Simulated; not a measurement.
# Eu2GeCu, PBE: a self-consistent calculation at fixed positions

Program: an electronic-structure code (development build), plane waves with its own PAW datasets. The cell is disordered. It was generated, and needn't be a real material.

## Input

Lengths are in Å, energies in eV and positions fractional. Keys for the starting density, mixing and convergence are left out.

```yaml
crystal:
  lattice:
    - [5.3918, 1.117386, 1.009133]
    - [-0.418139, 4.61906, 0.610895]
    - [0.062937, 0.883723, 4.248833]
  atoms:
    - { symbol: Eu, position: [0.775918, 0.873342, 0.659527] }
    - { symbol: Ge, position: [0.948692, 0.287006, 0.013153] }
    - { symbol: Cu, position: [0.241565, 0.908682, 0.824295] }
    - { symbol: Eu, position: [0.426088, 0.290529, 0.133974] }
kpoints:
  mp_grid: { grid: [4, 4, 5], shift: [0.0, 0.0, 0.0] }
magnetization:
  spin_polarized: false
scf:
  occupations: { method: fermi_dirac }
  lower_state_search: "off"
hamiltonian:
  pseudopotentials: { kind: paw }
  xc: pbe
basis:
  ecutwfc: 420
```

## Result

- Free energy: -28440.2466 eV per cell, -7110.0616 eV per atom (its zero depends on the PAW datasets)
- Energy extrapolated to zero smearing: -28439.4423 eV per cell
- Valence electrons: 67
- k-points at the start of the run: 42
- Spin: not polarised

Electrons near each atom are the smooth valence density's integral over a sphere (radii in Å: Eu 1.40, Ge 1.40, Cu 1.40). The spheres may overlap, only waves up to 11 Å⁻¹ are summed, and the values aren't ionic charges.

| Atom | Electrons |
|---|---|
| Eu 1 | 14.82 |
| Ge 2 | 13.08 |
| Cu 3 | 18.49 |
| Eu 4 | 14.81 |

Long-wave Fourier components of the smooth valence density, as its integral over the cell times exp(-iG·r), in electrons:

| h k l | d, Å | Re | Im |
|---|---|---|---|
| 1 0 0 | 5.435 | 2.51 | -6.00 |
| 0 1 0 | 4.411 | 16.9 | -5.47 |
| 0 0 1 | 4.018 | 20.0 | 14.7 |
| 1 0 1 | 3.592 | 4.23 | -4.05 |
| 0 1 1 | 3.566 | -25.6 | 2.56 |
| 1 1 0 | 3.538 | 1.32 | -3.69 |
| 1 1 1 | 3.355 | 17.5 | -9.24 |
| 1 -1 0 | 3.322 | 2.34 | -6.28 |
| 1 0 -1 | 2.961 | 0.82 | -18.8 |
| 2 0 0 | 2.718 | -9.64 | 13.9 |
| 1 -1 -1 | 2.711 | -10.1 | -0.79 |
| 0 1 -1 | 2.599 | 16.9 | -30.7 |
| 2 0 1 | 2.494 | 12.4 | -14.9 |
| 2 1 1 | 2.449 | 10.8 | -32.3 |

This state isn't known to be the ground state.
